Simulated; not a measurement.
# Li8Cu4, a composed functional: a self-consistent calculation at fixed positions

Program: an electronic-structure code (development build), plane waves with its own PAW datasets. The cell is a known structure type with other elements put in, at an estimated volume. It was generated, and needn't be a real material.

## Input

Lengths are in Å, energies in eV and positions fractional. Keys for the starting density, mixing and convergence are left out.

```yaml
crystal:
  lattice:
    - [5.383442, 0.0, 0.0]
    - [0.0, 4.460222, 0.0]
    - [2.691239, 0.0, 6.442232]
  atoms:
    - { symbol: Li, position: [0.8261, 0.1147, 0.5805] }
    - { symbol: Li, position: [0.6739, 0.6147, 0.9195] }
    - { symbol: Li, position: [0.1739, 0.8853, 0.4195] }
    - { symbol: Li, position: [0.3261, 0.3853, 0.0805] }
    - { symbol: Cu, position: [0.7277, 0.4605, 0.4158] }
    - { symbol: Cu, position: [0.7723, 0.9605, 0.0842] }
    - { symbol: Cu, position: [0.2723, 0.5395, 0.5842] }
    - { symbol: Cu, position: [0.2277, 0.0395, 0.9158] }
    - { symbol: Li, position: [0.5504, 0.7788, 0.6989] }
    - { symbol: Li, position: [0.9496, 0.2788, 0.8011] }
    - { symbol: Li, position: [0.4496, 0.2212, 0.3011] }
    - { symbol: Li, position: [0.0504, 0.7212, 0.1989] }
kpoints:
  mp_grid: { grid: [4, 4, 3], shift: [0.5, 0.5, 0.5] }
magnetization:
  spin_polarized: false
scf:
  occupations: { method: fermi_dirac, width: 0.0724 }
  lower_state_search: "off"
hamiltonian:
  pseudopotentials: { kind: paw }
  xc: { exchange: r2scan, correlation: pbe }
basis:
  ecutwfc: 500
```

## Result

- Free energy: -28153.9161 eV per cell, -2346.1597 eV per atom (its zero depends on the PAW datasets)
- Energy extrapolated to zero smearing: -28153.8808 eV per cell
- Valence electrons: 100
- k-points at the start of the run: 12
- Spin: not polarised

Electrons near each atom are the smooth valence density's integral over a sphere (radii in Å: Li 1.40, Cu 1.40). The spheres may overlap, only waves up to 11 Å⁻¹ are summed, and the values aren't ionic charges.

| Atom | Electrons |
|---|---|
| Li 1 | 3.04 |
| Li 2 | 3.04 |
| Li 3 | 3.04 |
| Li 4 | 3.04 |
| Cu 5 | 18.54 |
| Cu 6 | 18.54 |
| Cu 7 | 18.54 |
| Cu 8 | 18.54 |
| Li 9 | 3.20 |
| Li 10 | 3.20 |
| Li 11 | 3.20 |
| Li 12 | 3.20 |

Long-wave Fourier components of the smooth valence density, as its integral over the cell times exp(-iG·r), in electrons:

| h k l | d, Å | Re | Im |
|---|---|---|---|
| 1 0 1 | 4.967 | 34.7 | 0.00 |
| 0 1 1 | 3.667 | 47.3 | 0.00 |
| 0 1 -1 | 3.667 | 47.3 | 0.00 |
| 1 0 -1 | 3.357 | -18.3 | 0.00 |
| 1 1 0 | 3.319 | 9.60 | 0.00 |
| 1 -1 0 | 3.319 | 9.60 | 0.00 |
| 1 1 1 | 3.319 | -6.99 | 0.00 |
| 1 -1 1 | 3.319 | 6.99 | 0.00 |
| 0 0 2 | 3.221 | 27.5 | 0.00 |
| 1 1 -1 | 2.682 | -22.2 | 0.00 |
| 1 -1 -1 | 2.682 | 22.2 | 0.00 |
| 1 1 2 | 2.682 | 55.7 | 0.00 |
| 1 -1 2 | 2.682 | 55.7 | 0.00 |
| 0 1 2 | 2.611 | 11.9 | 0.00 |

This state isn't known to be the ground state.
